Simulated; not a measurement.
# Cs2F6Co, a composed functional: a self-consistent calculation at fixed positions

Program: an electronic-structure code (development build), plane waves with its own PAW datasets. The cell matches entry 1532033 of the Crystallography Open Database, at 0.999 times its volume per atom.

## Input

Lengths are in Å, energies in eV and positions fractional. Keys for the starting density, mixing and convergence are left out.

```yaml
crystal:
  lattice:
    - [0.0, 4.455356, 4.455356]
    - [4.455356, 0.0, 4.455356]
    - [4.455356, 4.455356, 0.0]
  atoms:
    - { symbol: Cs, position: [0.25, 0.25, 0.25] }
    - { symbol: Cs, position: [0.75, 0.75, 0.75] }
    - { symbol: F, position: [0.805, 0.195, 0.195] }
    - { symbol: F, position: [0.195, 0.805, 0.195] }
    - { symbol: F, position: [0.195, 0.805, 0.805] }
    - { symbol: F, position: [0.805, 0.195, 0.805] }
    - { symbol: F, position: [0.195, 0.195, 0.805] }
    - { symbol: F, position: [0.805, 0.805, 0.195] }
    - { symbol: Co, position: [0.0, 0.0, 0.0] }
kpoints:
  mp_grid: { grid: [2, 2, 2], shift: [0, 0, 0] }
magnetization:
  spin_polarized: false
scf:
  occupations: { method: fermi_dirac }
hamiltonian:
  pseudopotentials: { kind: paw }
  xc:
    exchange: hjs_pbesol
    correlation: pbesol
    exx: { coeff: 0.255, omega: 0.247 }
basis:
  ecutwfc: 420
```

## Result

The hybrid ran on the mesh above. Its free energy and density were then corrected to a 4×4×4 mesh, by adding the change that a PBEsol run showed between the two meshes.

- Free energy: -21148.0793 eV per cell, -2349.7866 eV per atom (its zero depends on the PAW datasets)
- Valence electrons: 77
- k-points at the start of the run: 3
- Spin: not polarised

Electrons near each atom are the smooth valence density's integral over a sphere (radii in Å: Cs 1.40, F 0.96, Co 1.39). The spheres may overlap, only waves up to 11 Å⁻¹ are summed, and the values aren't ionic charges.

| Atom | Electrons |
|---|---|
| Cs 1 | 6.67 |
| Cs 2 | 6.67 |
| F 3 | 6.75 |
| F 4 | 6.75 |
| F 5 | 6.75 |
| F 6 | 6.75 |
| F 7 | 6.75 |
| F 8 | 6.75 |
| Co 9 | 19.87 |

Long-wave Fourier components of the smooth valence density, as its integral over the cell times exp(-iG·r), in electrons:

| h k l | d, Å | Re | Im |
|---|---|---|---|
| 0 0 1 | 5.145 | 28.0 | 0.00 |
| 0 1 0 | 5.145 | 28.0 | 0.00 |
| 1 0 0 | 5.145 | 28.0 | 0.00 |
| 1 1 1 | 5.145 | 28.0 | 0.00 |
| 0 1 1 | 4.455 | 19.3 | 0.00 |
| 1 0 1 | 4.455 | 19.3 | 0.00 |
| 1 1 0 | 4.455 | 19.3 | 0.00 |
| 1 2 1 | 3.150 | 13.0 | 0.00 |
| 2 1 1 | 3.150 | 13.0 | 0.00 |
| 0 1 -1 | 3.150 | 13.0 | 0.00 |
| 1 0 -1 | 3.150 | 13.0 | 0.00 |
| 1 1 2 | 3.150 | 13.0 | 0.00 |
| 1 -1 0 | 3.150 | 13.0 | 0.00 |
| 0 1 2 | 2.687 | 9.63 | 0.00 |

This state isn't known to be the ground state.
